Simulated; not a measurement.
# Pb2Bi2Cl2O3, PBE: a self-consistent calculation at fixed positions

Program: an electronic-structure code (development build), plane waves with its own PAW datasets. The cell is a crystal's, with a point defect. It was generated, and needn't be a real material.

## Input

Lengths are in Å, energies in eV and positions fractional. Keys for the starting density, mixing and convergence are left out.

```yaml
crystal:
  lattice:
    - [-5.438889, -0.010364, -0.049308]
    - [-0.010269, -5.446809, -0.100085]
    - [2.773883, 0.116712, 6.08227]
  atoms:
    - { symbol: Pb, position: [0.395236, 0.742409, 0.785511] }
    - { symbol: Pb, position: [0.637709, 0.232443, 0.234293] }
    - { symbol: Bi, position: [0.086992, 0.765666, 0.182153] }
    - { symbol: Bi, position: [0.911104, 0.255703, 0.814968] }
    - { symbol: Cl, position: [0.735181, 0.747575, 0.481216] }
    - { symbol: Cl, position: [0.25914, 0.262477, 0.495274] }
    - { symbol: O, position: [0.752543, 0.999157, 0.004463] }
    - { symbol: O, position: [0.243881, 0.005553, 0.984595] }
    - { symbol: O, position: [0.754737, 0.496388, 0.997883] }
kpoints:
  mp_grid: { grid: [4, 4, 3], shift: [0.0, 0.0, 0.0] }
magnetization:
  spin_polarized: false
scf:
  occupations: { method: fermi_dirac }
  lower_state_search: "off"
hamiltonian:
  pseudopotentials: { kind: paw }
  xc: pbe
basis:
  ecutwfc: 420
```

## Result

- Free energy: -52468.1763 eV per cell, -5829.7974 eV per atom (its zero depends on the PAW datasets)
- Energy extrapolated to zero smearing: -52468.1634 eV per cell
- Valence electrons: 90
- k-points at the start of the run: 26
- Spin: not polarised

Electrons near each atom are the smooth valence density's integral over a sphere (radii in Å: Pb 1.40, Bi 1.40, Cl 1.28, O 0.95). The spheres may overlap, only waves up to 11 Å⁻¹ are summed, and the values aren't ionic charges.

| Atom | Electrons |
|---|---|
| Pb 1 | 11.96 |
| Pb 2 | 11.93 |
| Bi 3 | 12.77 |
| Bi 4 | 12.78 |
| Cl 5 | 6.20 |
| Cl 6 | 6.21 |
| O 7 | 5.71 |
| O 8 | 5.67 |
| O 9 | 5.68 |

Long-wave Fourier components of the smooth valence density, as its integral over the cell times exp(-iG·r), in electrons:

| h k l | d, Å | Re | Im |
|---|---|---|---|
| 0 0 1 | 6.054 | 18.7 | -0.52 |
| 0 1 0 | 5.444 | 6.33 | -0.26 |
| 1 0 -1 | 4.994 | 1.93 | 5.97 |
| 1 0 0 | 4.928 | 3.57 | 7.00 |
| 0 1 -1 | 4.124 | 5.64 | 3.51 |
| 0 1 1 | 3.976 | 5.82 | -1.32 |
| 1 1 -1 | 3.714 | -13.3 | -5.39 |
| 1 -1 0 | 3.675 | -12.9 | -2.83 |
| 1 -1 -1 | 3.647 | 12.0 | -5.15 |
| 1 1 0 | 3.632 | 13.4 | -5.62 |
| 1 0 -2 | 3.269 | 3.92 | 4.87 |
| 1 0 1 | 3.213 | 8.49 | 3.19 |
| 0 0 2 | 3.027 | -4.29 | 3.38 |
| 1 1 -2 | 2.843 | -34.4 | -3.18 |

This state isn't known to be the ground state.
